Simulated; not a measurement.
# Lu2Te2N2, a composed functional: a self-consistent calculation at fixed positions

Program: an electronic-structure code (development build), plane waves with its own PAW datasets. The cell is a known structure type with other elements put in, then strained and with its atoms displaced. It was generated, and needn't be a real material.

## Input

Lengths are in Å, energies in eV and positions fractional. Keys for the starting density, mixing and convergence are left out.

```yaml
crystal:
  lattice:
    - [3.528016, 0.019978, 0.00994]
    - [0.019978, 3.492163, 0.036409]
    - [0.025165, 0.092174, 9.085737]
  atoms:
    - { symbol: Lu, position: [0.007371, 0.57696, 0.892543] }
    - { symbol: Lu, position: [0.513672, 0.098898, 0.107674] }
    - { symbol: Te, position: [0.951456, 0.466316, 0.338519] }
    - { symbol: Te, position: [0.500902, 0.978079, 0.655108] }
    - { symbol: "N", position: [0.93082, 0.507452, 0.62049] }
    - { symbol: "N", position: [0.460565, 0.023387, 0.370522] }
kpoints:
  mp_grid: { grid: [5, 5, 2], shift: [0.5, 0.5, 0.0] }
magnetization:
  spin_polarized: false
scf:
  occupations: { method: fermi_dirac }
  lower_state_search: "off"
hamiltonian:
  pseudopotentials: { kind: paw }
  xc: { exchange: r2scan, correlation: pbe }
basis:
  ecutwfc: 500
```

## Result

- Free energy: -44237.4207 eV per cell, -7372.9035 eV per atom (its zero depends on the PAW datasets)
- Energy extrapolated to zero smearing: -44237.3702 eV per cell
- Valence electrons: 92
- k-points at the start of the run: 26
- Spin: not polarised

Electrons near each atom are the smooth valence density's integral over a sphere (radii in Å: Lu 1.40, Te 1.40, N 1.02). The spheres may overlap, only waves up to 11 Å⁻¹ are summed, and the values aren't ionic charges.

| Atom | Electrons |
|---|---|
| Lu 1 | 22.97 |
| Lu 2 | 23.02 |
| Te 3 | 14.00 |
| Te 4 | 14.01 |
| N 5 | 4.64 |
| N 6 | 4.65 |

Long-wave Fourier components of the smooth valence density, as its integral over the cell times exp(-iG·r), in electrons:

| h k l | d, Å | Re | Im |
|---|---|---|---|
| 0 0 1 | 9.084 | 14.1 | -0.55 |
| 0 0 2 | 4.542 | -0.77 | -0.41 |
| 1 0 0 | 3.528 | -0.67 | 4.63 |
| 0 1 0 | 3.491 | -1.21 | -3.30 |
| 1 0 1 | 3.295 | 2.98 | 9.42 |
| 1 0 -1 | 3.283 | -1.70 | -12.4 |
| 0 1 1 | 3.282 | -16.5 | -8.78 |
| 0 1 -1 | 3.237 | 13.9 | 6.61 |
| 0 0 3 | 3.028 | 8.05 | 1.54 |
| 0 1 2 | 2.796 | -13.6 | -36.6 |
| 1 0 2 | 2.793 | 1.82 | 40.6 |
| 1 0 -2 | 2.779 | -1.96 | -42.4 |
| 0 1 -2 | 2.741 | 13.3 | 36.1 |
| 1 1 0 | 2.496 | -44.7 | 11.2 |

This state isn't known to be the ground state.
